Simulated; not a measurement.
# Sr2GaTaO6, PBE: a self-consistent calculation at fixed positions

Program: an electronic-structure code (development build), plane waves with its own PAW datasets. The cell is disordered. It was generated, and needn't be a real material.

## Input

Lengths are in Å, energies in eV and positions fractional. Keys for the starting density, mixing and convergence are left out.

```yaml
crystal:
  lattice:
    - [5.223743, 0.034579, -0.571348]
    - [0.13178, 5.064093, 1.325325]
    - [-1.11795, -0.089906, 5.322413]
  atoms:
    - { symbol: Sr, position: [0.124499, 0.968839, 0.039339] }
    - { symbol: Sr, position: [0.845249, 0.266099, 0.361292] }
    - { symbol: Ga, position: [0.301454, 0.428871, 0.225816] }
    - { symbol: Ta, position: [0.507868, 0.009684, 0.706526] }
    - { symbol: O, position: [0.792008, 0.630961, 0.957389] }
    - { symbol: O, position: [0.823679, 0.595283, 0.624767] }
    - { symbol: O, position: [0.554725, 0.412586, 0.870726] }
    - { symbol: O, position: [0.597598, 0.711637, 0.236301] }
    - { symbol: O, position: [0.268981, 0.426315, 0.614181] }
    - { symbol: O, position: [0.303615, 0.633383, 0.85217] }
kpoints:
  mp_grid: { grid: [4, 4, 4], shift: [0.0, 0.5, 0.5] }
magnetization:
  spin_polarized: false
scf:
  occupations: { method: fermi_dirac }
  lower_state_search: "off"
hamiltonian:
  pseudopotentials: { kind: paw }
  xc: pbe
basis:
  ecutwfc: 420
```

## Result

- Free energy: -24190.7633 eV per cell, -2419.0763 eV per atom (its zero depends on the PAW datasets)
- Energy extrapolated to zero smearing: -24190.6556 eV per cell
- Valence electrons: 82
- k-points at the start of the run: 32
- Spin: not polarised

Electrons near each atom are the smooth valence density's integral over a sphere (radii in Å: Sr 1.40, Ga 1.40, Ta 1.40, O 0.95). The spheres may overlap, only waves up to 11 Å⁻¹ are summed, and the values aren't ionic charges.

| Atom | Electrons |
|---|---|
| Sr 1 | 8.22 |
| Sr 2 | 8.29 |
| Ga 3 | 12.25 |
| Ta 4 | 10.91 |
| O 5 | 5.49 |
| O 6 | 5.34 |
| O 7 | 5.50 |
| O 8 | 5.46 |
| O 9 | 5.54 |
| O 10 | 5.54 |

Long-wave Fourier components of the smooth valence density, as its integral over the cell times exp(-iG·r), in electrons:

| h k l | d, Å | Re | Im |
|---|---|---|---|
| 0 1 0 | 5.084 | -16.3 | -0.14 |
| 0 0 1 | 5.019 | 5.90 | 2.72 |
| 1 0 0 | 4.979 | -12.1 | -4.59 |
| 1 0 -1 | 4.287 | 2.38 | 2.42 |
| 0 1 1 | 4.096 | -5.52 | 14.0 |
| 1 1 0 | 3.709 | -2.99 | 2.09 |
| 1 -1 -1 | 3.521 | -2.15 | 3.47 |
| 1 -1 0 | 3.422 | 7.36 | 3.70 |
| 0 1 -1 | 3.208 | 5.47 | 3.45 |
| 1 1 -1 | 3.078 | 10.2 | 3.89 |
| 1 0 1 | 3.077 | -3.98 | -9.11 |
| 1 1 1 | 2.896 | 6.68 | -6.66 |
| 1 0 -2 | 2.600 | 20.0 | 6.59 |
| 2 0 -1 | 2.583 | -0.02 | -12.5 |

This state isn't known to be the ground state.
